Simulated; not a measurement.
# Rh8Ce2B2, PBE: a self-consistent calculation at fixed positions

Program: an electronic-structure code (development build), plane waves with its own PAW datasets. The cell is a known structure type with other elements put in, then strained and with its atoms displaced. It was generated, and needn't be a real material.

## Input

Lengths are in Å, energies in eV and positions fractional. Keys for the starting density, mixing and convergence are left out.

```yaml
crystal:
  lattice:
    - [2.701257, 4.693189, 0.010905]
    - [-2.671494, 4.676006, 0.004726]
    - [0.008185, 0.011954, 7.101524]
  atoms:
    - { symbol: Rh, position: [0.518537, 0.506479, 0.300291] }
    - { symbol: Rh, position: [0.51117, 0.997157, 0.303129] }
    - { symbol: Rh, position: [0.004305, 0.472039, 0.310411] }
    - { symbol: Rh, position: [0.985923, 0.515185, 0.699388] }
    - { symbol: Rh, position: [0.541491, 0.009935, 0.739261] }
    - { symbol: Rh, position: [0.492873, 0.513633, 0.677198] }
    - { symbol: Ce, position: [0.969234, 0.024125, 0.480412] }
    - { symbol: Rh, position: [0.333191, 0.321248, 0.983239] }
    - { symbol: Rh, position: [0.676172, 0.645902, 0.002898] }
    - { symbol: Ce, position: [0.994952, 0.990949, 0.015795] }
    - { symbol: B, position: [0.320758, 0.356491, 0.506841] }
    - { symbol: B, position: [0.639752, 0.685036, 0.503828] }
kpoints:
  mp_grid: { grid: [4, 4, 3], shift: [0.0, 0.5, 0.0] }
magnetization:
  spin_polarized: false
scf:
  occupations: { method: fermi_dirac }
  lower_state_search: "off"
hamiltonian:
  pseudopotentials: { kind: paw }
  xc: pbe
basis:
  ecutwfc: 420
```

## Result

- Free energy: -64690.9631 eV per cell, -5390.9136 eV per atom (its zero depends on the PAW datasets)
- Energy extrapolated to zero smearing: -64690.7334 eV per cell
- Valence electrons: 166
- k-points at the start of the run: 24
- Spin: not polarised

Electrons near each atom are the smooth valence density's integral over a sphere (radii in Å: Rh 1.40, Ce 1.40, B 1.15). The spheres may overlap, only waves up to 11 Å⁻¹ are summed, and the values aren't ionic charges.

| Atom | Electrons |
|---|---|
| Rh 1 | 16.76 |
| Rh 2 | 16.65 |
| Rh 3 | 16.69 |
| Rh 4 | 16.68 |
| Rh 5 | 16.68 |
| Rh 6 | 16.86 |
| Ce 7 | 9.51 |
| Rh 8 | 16.44 |
| Rh 9 | 16.40 |
| Ce 10 | 9.33 |
| B 11 | 3.41 |
| B 12 | 3.58 |

Long-wave Fourier components of the smooth valence density, as its integral over the cell times exp(-iG·r), in electrons:

| h k l | d, Å | Re | Im |
|---|---|---|---|
| 0 0 1 | 7.101 | -2.64 | -0.36 |
| 1 1 0 | 4.684 | -27.4 | 0.44 |
| 1 0 0 | 4.674 | -27.2 | 8.32 |
| 0 1 0 | 4.648 | -28.7 | -1.92 |
| 1 1 1 | 3.916 | -15.0 | -2.81 |
| 1 0 1 | 3.911 | -4.37 | -2.85 |
| 1 1 -1 | 3.904 | 0.97 | 3.44 |
| 1 0 -1 | 3.897 | -3.74 | 0.15 |
| 0 1 -1 | 3.890 | 3.28 | 0.59 |
| 0 1 1 | 3.889 | 0.51 | -1.44 |
| 0 0 2 | 3.551 | -18.1 | 6.72 |
| 1 1 2 | 2.834 | 15.3 | -10.3 |
| 1 0 2 | 2.832 | 15.1 | -5.68 |
| 1 1 -2 | 2.825 | 15.7 | 7.31 |

This state isn't known to be the ground state.
